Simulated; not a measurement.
# O4Au2In2Co, HSE06: a self-consistent calculation at fixed positions

Program: an electronic-structure code (development build), plane waves with its own PAW datasets. The cell is a crystal's, with a point defect. It was generated, and needn't be a real material.

## Input

Lengths are in Å, energies in eV and positions fractional. Keys for the starting density, mixing and convergence are left out.

```yaml
crystal:
  lattice:
    - [1.73196, 2.949551, -0.068795]
    - [-1.639213, 2.896003, -0.036277]
    - [-0.122125, -0.227833, 12.58702]
  atoms:
    - { symbol: O, position: [0.34023, 0.271803, 0.085339] }
    - { symbol: O, position: [0.611462, 0.717399, 0.586392] }
    - { symbol: O, position: [0.286145, 0.357266, 0.414232] }
    - { symbol: O, position: [0.661827, 0.723921, 0.919598] }
    - { symbol: Au, position: [0.3537, 0.313372, 0.265498] }
    - { symbol: Au, position: [0.697904, 0.632852, 0.748063] }
    - { symbol: In, position: [0.109734, 0.94385, 0.001144] }
    - { symbol: In, position: [0.972254, 0.997553, 0.507741] }
    - { symbol: Co, position: [0.739131, 0.554023, 0.358811] }
kpoints:
  mp_grid: { grid: [4, 4, 1], shift: [0, 0, 0] }
magnetization:
  spin_polarized: false
scf:
  occupations: { method: gaussian, width: 0.0152 }
hamiltonian:
  pseudopotentials: { kind: paw }
  xc: hse06
basis:
  ecutwfc: 420
```

## Result

The hybrid ran on the mesh above. Its free energy and density were then corrected to a 6×6×2 mesh, by adding the change that a PBE run showed between the two meshes.

- Free energy: -44891.0410 eV per cell, -4987.8934 eV per atom (its zero depends on the PAW datasets)
- Valence electrons: 105
- k-points at the start of the run: 10
- Spin: not polarised

Electrons near each atom are the smooth valence density's integral over a sphere (radii in Å: O 0.95, Au 1.40, In 1.40, Co 1.39). The spheres may overlap, only waves up to 11 Å⁻¹ are summed, and the values aren't ionic charges.

| Atom | Electrons |
|---|---|
| O 1 | 5.71 |
| O 2 | 5.72 |
| O 3 | 5.92 |
| O 4 | 5.71 |
| Au 5 | 18.45 |
| Au 6 | 17.80 |
| In 7 | 11.81 |
| In 8 | 11.68 |
| Co 9 | 18.17 |

Long-wave Fourier components of the smooth valence density, as its integral over the cell times exp(-iG·r), in electrons:

| h k l | d, Å | Re | Im |
|---|---|---|---|
| 0 0 1 | 12.579 | -12.4 | -12.4 |
| 0 0 2 | 6.290 | -3.41 | 16.8 |
| 0 0 3 | 4.193 | 18.3 | -6.23 |
| 0 0 4 | 3.145 | 17.6 | -10.6 |
| 1 0 0 | 2.959 | -7.58 | 9.70 |
| 1 1 0 | 2.920 | -11.9 | -13.7 |
| 1 0 -1 | 2.902 | 16.7 | -14.7 |
| 0 1 0 | 2.880 | -14.4 | 5.59 |
| 1 1 -1 | 2.867 | -15.9 | -0.02 |
| 1 0 1 | 2.858 | -17.7 | -8.86 |
| 1 1 1 | 2.823 | 17.0 | 6.64 |
| 0 1 -1 | 2.808 | 32.3 | -6.99 |
| 0 1 1 | 2.806 | -13.8 | 6.93 |
| 1 0 -2 | 2.713 | 27.8 | -7.31 |

This state isn't known to be the ground state.
